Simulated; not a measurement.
# Si2DyAl2, r2SCAN: a self-consistent calculation at fixed positions

Program: an electronic-structure code (development build), plane waves with its own PAW datasets. The cell is strained, with displaced atoms. It was generated, and needn't be a real material.

## Input

Lengths are in Å, energies in eV and positions fractional. Keys for the starting density, mixing and convergence are left out.

```yaml
crystal:
  lattice:
    - [4.337215, -0.037556, -0.000181]
    - [-2.201132, 3.639532, 0.023692]
    - [-0.000284, 0.042777, 6.67253]
  atoms:
    - { symbol: Si, position: [0.316432, 0.673074, 0.256795] }
    - { symbol: Si, position: [0.673993, 0.344383, 0.744061] }
    - { symbol: Dy, position: [0.002263, 0.000722, 0.001918] }
    - { symbol: Al, position: [0.331731, 0.664557, 0.641908] }
    - { symbol: Al, position: [0.660847, 0.339936, 0.347601] }
kpoints:
  mp_grid: { grid: [5, 5, 3], shift: [0.5, 0.0, 0.0] }
magnetization:
  spin_polarized: false
scf:
  occupations: { method: cold, width: 0.0172 }
hamiltonian:
  pseudopotentials: { kind: paw }
  xc: r2scan
basis:
  ecutwfc: 500
```

## Result

- Free energy: -12974.2045 eV per cell, -2594.8409 eV per atom (its zero depends on the PAW datasets)
- Energy extrapolated to zero smearing: -12974.2041 eV per cell
- Valence electrons: 34
- k-points at the start of the run: 38
- Spin: not polarised

Electrons near each atom are the smooth valence density's integral over a sphere (radii in Å: Si 1.40, Dy 1.40, Al 1.40). The spheres may overlap, only waves up to 11 Å⁻¹ are summed, and the values aren't ionic charges.

| Atom | Electrons |
|---|---|
| Si 1 | 3.50 |
| Si 2 | 3.45 |
| Dy 3 | 17.84 |
| Al 4 | 2.07 |
| Al 5 | 2.08 |

Long-wave Fourier components of the smooth valence density, as its integral over the cell times exp(-iG·r), in electrons:

| h k l | d, Å | Re | Im |
|---|---|---|---|
| 0 0 1 | 6.672 | 15.0 | -0.30 |
| 1 -1 0 | 3.750 | 11.5 | -0.37 |
| 1 0 0 | 3.692 | 11.8 | -0.28 |
| 0 1 0 | 3.620 | 11.5 | 0.06 |
| 0 0 2 | 3.336 | 10.2 | -0.34 |
| 1 -1 -1 | 3.278 | 12.4 | -0.18 |
| 1 -1 1 | 3.260 | 15.1 | -0.14 |
| 1 0 1 | 3.239 | 12.1 | -0.34 |
| 1 0 -1 | 3.221 | 15.2 | 0.06 |
| 0 1 1 | 3.199 | 15.0 | -0.37 |
| 0 1 -1 | 3.165 | 12.1 | 0.15 |
| 1 -1 -2 | 2.501 | 11.5 | 0.24 |
| 1 -1 2 | 2.484 | 11.5 | -0.31 |
| 1 0 2 | 2.483 | 11.3 | -0.41 |

This state isn't known to be the ground state.
